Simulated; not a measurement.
# Zn2CaP2, a composed functional: a self-consistent calculation at fixed positions

Program: an electronic-structure code (development build), plane waves with its own PAW datasets. The cell is a known structure type with other elements put in, at an estimated volume. It was generated, and needn't be a real material.

## Input

Lengths are in Å, energies in eV and positions fractional. Keys for the starting density, mixing and convergence are left out.

```yaml
crystal:
  lattice:
    - [2.028488, 3.51344, 0.0]
    - [-2.028488, 3.51344, 0.0]
    - [0.0, 0.0, 6.956361]
  atoms:
    - { symbol: Zn, position: [0.3333, 0.3334, 0.6311] }
    - { symbol: Zn, position: [0.6667, 0.6666, 0.3689] }
    - { symbol: Ca, position: [0.0, 0.0, 0.0] }
    - { symbol: P, position: [0.3333, 0.3334, 0.2688] }
    - { symbol: P, position: [0.6667, 0.6666, 0.7312] }
kpoints:
  mp_grid: { grid: [3, 3, 2], shift: [0, 0, 0] }
magnetization:
  spin_polarized: false
scf:
  occupations: { method: fermi_dirac }
hamiltonian:
  pseudopotentials: { kind: paw }
  xc: { exchange: pbesol, correlation: pbesol, exx: { coeff: 0.055 } }
basis:
  ecutwfc: 420
```

## Result

The hybrid ran on the mesh above. Its free energy and density were then corrected to a 5×5×3 mesh, by adding the change that a PBEsol run showed between the two meshes.

- Free energy: -9847.8880 eV per cell, -1969.5776 eV per atom (its zero depends on the PAW datasets)
- Valence electrons: 44
- k-points at the start of the run: 8
- Spin: not polarised

Electrons near each atom are the smooth valence density's integral over a sphere (radii in Å: Zn 1.40, Ca 1.40, P 1.39). The spheres may overlap, only waves up to 11 Å⁻¹ are summed, and the values aren't ionic charges.

| Atom | Electrons |
|---|---|
| Zn 1 | 11.35 |
| Zn 2 | 11.35 |
| Ca 3 | 8.42 |
| P 4 | 4.63 |
| P 5 | 4.63 |

Long-wave Fourier components of the smooth valence density, as its integral over the cell times exp(-iG·r), in electrons:

| h k l | d, Å | Re | Im |
|---|---|---|---|
| 0 0 1 | 6.956 | -7.37 | 0.00 |
| 0 1 0 | 3.513 | -5.27 | 0.00 |
| 1 0 0 | 3.513 | -5.26 | 0.00 |
| 1 1 0 | 3.513 | -5.26 | 0.00 |
| 0 0 2 | 3.478 | 0.15 | 0.00 |
| 0 1 1 | 3.136 | 19.4 | 0.00 |
| 0 1 -1 | 3.136 | 4.34 | 0.00 |
| 1 0 1 | 3.136 | 19.4 | 0.00 |
| 1 0 -1 | 3.136 | 4.33 | 0.00 |
| 1 1 1 | 3.136 | 4.33 | 0.00 |
| 1 1 -1 | 3.136 | 19.4 | 0.00 |
| 0 1 2 | 2.472 | -6.27 | 0.00 |
| 0 1 -2 | 2.472 | 18.8 | 0.00 |
| 1 0 2 | 2.472 | -6.28 | 0.00 |

This state isn't known to be the ground state.
